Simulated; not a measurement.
# SrRu3, r2SCAN with spin-orbit coupling: a self-consistent calculation at fixed positions

Program: an electronic-structure code (development build), plane waves with its own PAW datasets. The cell is a known structure type with other elements put in, at an estimated volume. It was generated, and needn't be a real material.

## Input

Lengths are in Å, energies in eV and positions fractional. Keys for the starting density, mixing and convergence are left out.

```yaml
crystal:
  lattice:
    - [4.126352, 0.0, 0.0]
    - [0.0, 4.126352, 0.0]
    - [0.0, 0.0, 4.126352]
  atoms:
    - { symbol: Sr, position: [0.0, 0.0, 0.0] }
    - { symbol: Ru, position: [0.0, 0.5, 0.5] }
    - { symbol: Ru, position: [0.5, 0.0, 0.5] }
    - { symbol: Ru, position: [0.5, 0.5, 0.0] }
kpoints:
  mp_grid: { grid: [4, 4, 4], shift: [0.5, 0.5, 0.5] }
magnetization:
  noncollinear: true
  spin_orbit: true
scf:
  occupations: { method: fermi_dirac, width: 0.0316 }
hamiltonian:
  pseudopotentials: { kind: paw_fr }
  xc: r2scan
basis:
  ecutwfc: 500
```

## Result

- Free energy: -21199.1434 eV per cell, -5299.7859 eV per atom (its zero depends on the PAW datasets)
- Energy extrapolated to zero smearing: -21199.1249 eV per cell
- Valence electrons: 58
- k-points at the start of the run: 4
- Spin: spinor wavefunctions, with every site's spin moment under 0.01 μB

Electrons near each atom are the smooth valence density's integral over a sphere (radii in Å: Sr 1.40, Ru 1.40). The spheres may overlap, only waves up to 11 Å⁻¹ are summed, and the values aren't ionic charges.

| Atom | Electrons |
|---|---|
| Sr 1 | 8.50 |
| Ru 2 | 15.01 |
| Ru 3 | 15.01 |
| Ru 4 | 15.01 |

Long-wave Fourier components of the smooth valence density, as its integral over the cell times exp(-iG·r), in electrons:

| h k l | d, Å | Re | Im |
|---|---|---|---|
| 0 0 1 | 4.126 | -5.65 | 0.00 |
| 0 1 0 | 4.126 | -5.65 | 0.00 |
| 1 0 0 | 4.126 | -5.65 | 0.00 |
| 0 1 1 | 2.918 | -4.90 | 0.00 |
| 0 1 -1 | 2.918 | -4.90 | 0.00 |
| 1 0 1 | 2.918 | -4.90 | 0.00 |
| 1 0 -1 | 2.918 | -4.90 | 0.00 |
| 1 1 0 | 2.918 | -4.90 | 0.00 |
| 1 -1 0 | 2.918 | -4.90 | 0.00 |
| 1 1 1 | 2.382 | 25.8 | 0.00 |
| 1 1 -1 | 2.382 | 25.8 | 0.00 |
| 1 -1 1 | 2.382 | 25.8 | 0.00 |
| 1 -1 -1 | 2.382 | 25.8 | 0.00 |
| 0 0 2 | 2.063 | 20.7 | 0.00 |

A later search on this cell and these settings reached a lower state, so the state above isn't the ground state.
